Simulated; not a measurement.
# Li8, a composed functional: a self-consistent calculation at fixed positions

Program: an electronic-structure code (development build), plane waves with its own PAW datasets. The cell is a known structure type with other elements put in, at an estimated volume. It was generated, and needn't be a real material.

## Input

Lengths are in Å, energies in eV and positions fractional. Keys for the starting density, mixing and convergence are left out.

```yaml
crystal:
  lattice:
    - [3.85831, 0.0, 0.0]
    - [0.0, 3.992284, 0.0]
    - [0.0, 0.0, 5.443133]
  atoms:
    - { symbol: Li, position: [0.25, 0.208, 0.036] }
    - { symbol: Li, position: [0.25, 0.292, 0.536] }
    - { symbol: Li, position: [0.75, 0.792, 0.964] }
    - { symbol: Li, position: [0.75, 0.708, 0.464] }
    - { symbol: Li, position: [0.25, 0.842, 0.319] }
    - { symbol: Li, position: [0.25, 0.658, 0.819] }
    - { symbol: Li, position: [0.75, 0.158, 0.681] }
    - { symbol: Li, position: [0.75, 0.342, 0.181] }
kpoints:
  mp_grid: { grid: [3, 3, 2], shift: [0, 0, 0] }
magnetization:
  spin_polarized: false
scf:
  occupations: { method: fermi_dirac }
hamiltonian:
  pseudopotentials: { kind: paw }
  xc:
    exchange: pbe
    correlation: pbe
    exx: { coeff: 0.458, omega: 0.168 }
basis:
  ecutwfc: 420
```

## Result

The hybrid ran on the mesh above. Its free energy and density were then corrected to a 5×5×4 mesh, by adding the change that a PBE run showed between the two meshes.

- Free energy: -1633.4623 eV per cell, -204.1828 eV per atom (its zero depends on the PAW datasets)
- Valence electrons: 24
- k-points at the start of the run: 8
- Spin: not polarised

Electrons near each atom are the smooth valence density's integral over a sphere (radii in Å: Li 1.40). The spheres may overlap, only waves up to 11 Å⁻¹ are summed, and the values aren't ionic charges.

| Atom | Electrons |
|---|---|
| Li 1 | 3.05 |
| Li 2 | 3.05 |
| Li 3 | 3.05 |
| Li 4 | 3.05 |
| Li 5 | 3.05 |
| Li 6 | 3.05 |
| Li 7 | 3.05 |
| Li 8 | 3.05 |

Long-wave Fourier components of the smooth valence density, as its integral over the cell times exp(-iG·r), in electrons:

| h k l | d, Å | Re | Im |
|---|---|---|---|
| 0 1 1 | 3.219 | 0.10 | 0.00 |
| 0 1 -1 | 3.219 | 0.10 | 0.00 |
| 1 1 0 | 2.774 | -0.76 | 0.00 |
| 1 -1 0 | 2.774 | 0.76 | 0.00 |
| 0 0 2 | 2.722 | 1.68 | 0.00 |
| 1 1 1 | 2.472 | -3.43 | 0.00 |
| 1 1 -1 | 2.472 | 3.43 | 0.00 |
| 1 -1 1 | 2.472 | -3.43 | 0.00 |
| 1 -1 -1 | 2.472 | 3.43 | 0.00 |
| 0 1 2 | 2.249 | -6.43 | 0.00 |
| 0 1 -2 | 2.249 | 6.43 | 0.00 |
| 1 0 2 | 2.224 | 1.95 | 0.00 |
| 1 0 -2 | 2.224 | -1.95 | 0.00 |
| 0 2 0 | 1.996 | -7.45 | 0.00 |

This state isn't known to be the ground state.
